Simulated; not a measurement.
# Pd3Cm, PBE: a self-consistent calculation at fixed positions

Program: an electronic-structure code (development build), plane waves with its own PAW datasets. The cell is strained, with displaced atoms. It was generated, and needn't be a real material.

## Input

Lengths are in Å, energies in eV and positions fractional. Keys for the starting density, mixing and convergence are left out.

```yaml
crystal:
  lattice:
    - [4.140732, 0.085394, -0.027397]
    - [0.085394, 4.118483, 0.037815]
    - [-0.027397, 0.037815, 3.956637]
  atoms:
    - { symbol: Pd, position: [0.959568, 0.486533, 0.515779], spin: 1.0 }
    - { symbol: Pd, position: [0.463235, 0.0315, 0.557111], spin: -1.0 }
    - { symbol: Pd, position: [0.475827, 0.491333, 0.92054], spin: 1.0 }
    - { symbol: Cm, position: [0.013419, 0.978485, 0.02403], spin: -7.0 }
kpoints:
  mp_grid: { grid: [4, 5, 5], shift: [0.0, 0.0, 0.0] }
magnetization:
  spin_polarized: true
scf:
  occupations: { method: fermi_dirac }
hamiltonian:
  pseudopotentials: { kind: paw }
  xc: pbe
basis:
  ecutwfc: 420
```

## Result

- Free energy: -37114.7070 eV per cell, -9278.6767 eV per atom (its zero depends on the PAW datasets)
- Energy extrapolated to zero smearing: -37114.6840 eV per cell
- Valence electrons: 72
- k-points at the start of the run: 51
- Spin: collinear
- Total spin moment of the cell: about -7.0 μB

Electrons near each atom are the smooth valence density's integral over a sphere (radii in Å: Pd 1.40, Cm 1.40). The spheres may overlap, only waves up to 11 Å⁻¹ are summed, and the values aren't ionic charges. The spin moments are the program's own, from other spheres that don't overlap.

| Atom | Electrons | Spin moment, μB |
|---|---|---|
| Pd 1 | 17.48 | -0.05 |
| Pd 2 | 17.59 | -0.05 |
| Pd 3 | 17.58 | -0.03 |
| Cm 4 | 15.65 | -6.47 |

Long-wave Fourier components of the smooth valence density, as its integral over the cell times exp(-iG·r), in electrons:

| h k l | d, Å | Re | Im |
|---|---|---|---|
| 1 0 0 | 4.138 | -1.66 | -2.91 |
| 0 1 0 | 4.115 | -2.04 | -3.06 |
| 0 0 1 | 3.956 | -2.64 | 11.1 |
| 1 1 0 | 2.980 | -1.66 | -1.40 |
| 1 0 -1 | 2.880 | -2.67 | 6.81 |
| 0 1 1 | 2.880 | 1.28 | -0.25 |
| 1 -1 0 | 2.859 | -1.19 | -7.44 |
| 1 0 1 | 2.839 | -0.02 | -12.0 |
| 0 1 -1 | 2.825 | -1.43 | 7.52 |
| 1 1 1 | 2.385 | 32.2 | 4.55 |
| 1 1 -1 | 2.376 | 32.9 | 6.29 |
| 1 -1 -1 | 2.343 | 30.7 | 4.88 |
| 1 -1 1 | 2.292 | 31.5 | 3.77 |
| 2 0 0 | 2.069 | 26.9 | 8.65 |

This state isn't known to be the ground state. An open f shell has many self-consistent states, and a run often ends in a higher one.
